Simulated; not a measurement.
# TlCl, PBEsol: a self-consistent calculation at fixed positions

Program: an electronic-structure code (development build), plane waves with its own PAW datasets. The cell is a known structure type with other elements put in, then strained and with its atoms displaced. It was generated, and needn't be a real material.

## Input

Lengths are in Å, energies in eV and positions fractional. Keys for the starting density, mixing and convergence are left out.

```yaml
crystal:
  lattice:
    - [3.760377, 0.046417, 0.029341]
    - [0.046417, 3.755171, -0.100223]
    - [0.029341, -0.100223, 3.733779]
  atoms:
    - { symbol: Tl, position: [0.028551, 0.037101, 0.029455] }
    - { symbol: Cl, position: [0.481294, 0.465199, 0.635808] }
kpoints:
  mp_grid: { grid: [5, 5, 5], shift: [0.5, 0.5, 0.5] }
magnetization:
  spin_polarized: false
scf:
  occupations: { method: fermi_dirac, width: 0.1447 }
  lower_state_search: "off"
hamiltonian:
  pseudopotentials: { kind: paw }
  xc: pbesol
basis:
  ecutwfc: 420
```

## Result

- Free energy: -12358.2459 eV per cell, -6179.1230 eV per atom (its zero depends on the PAW datasets)
- Energy extrapolated to zero smearing: -12358.2459 eV per cell
- Valence electrons: 20
- k-points at the start of the run: 63
- Spin: not polarised

Electrons near each atom are the smooth valence density's integral over a sphere (radii in Å: Tl 1.40, Cl 1.28). The spheres may overlap, only waves up to 11 Å⁻¹ are summed, and the values aren't ionic charges.

| Atom | Electrons |
|---|---|
| Tl 1 | 11.17 |
| Cl 2 | 6.17 |

Long-wave Fourier components of the smooth valence density, as its integral over the cell times exp(-iG·r), in electrons:

| h k l | d, Å | Re | Im |
|---|---|---|---|
| 1 0 0 | 3.759 | 3.77 | -2.02 |
| 0 1 0 | 3.750 | 3.76 | -2.92 |
| 0 0 1 | 3.729 | 5.27 | 1.83 |
| 0 1 -1 | 2.719 | 7.60 | 2.38 |
| 1 1 0 | 2.689 | 8.38 | -1.44 |
| 1 0 1 | 2.670 | 7.81 | -4.12 |
| 1 0 -1 | 2.626 | 7.49 | 2.40 |
| 1 -1 0 | 2.622 | 8.70 | 0.04 |
| 0 1 1 | 2.576 | 7.47 | -3.96 |
| 1 1 -1 | 2.209 | 3.82 | -2.74 |
| 1 -1 1 | 2.196 | 3.48 | 0.88 |
| 1 1 1 | 2.154 | 2.16 | -1.64 |
| 1 -1 -1 | 2.097 | 2.94 | -0.08 |
| 2 0 0 | 1.880 | 4.19 | -0.92 |

This state isn't known to be the ground state.
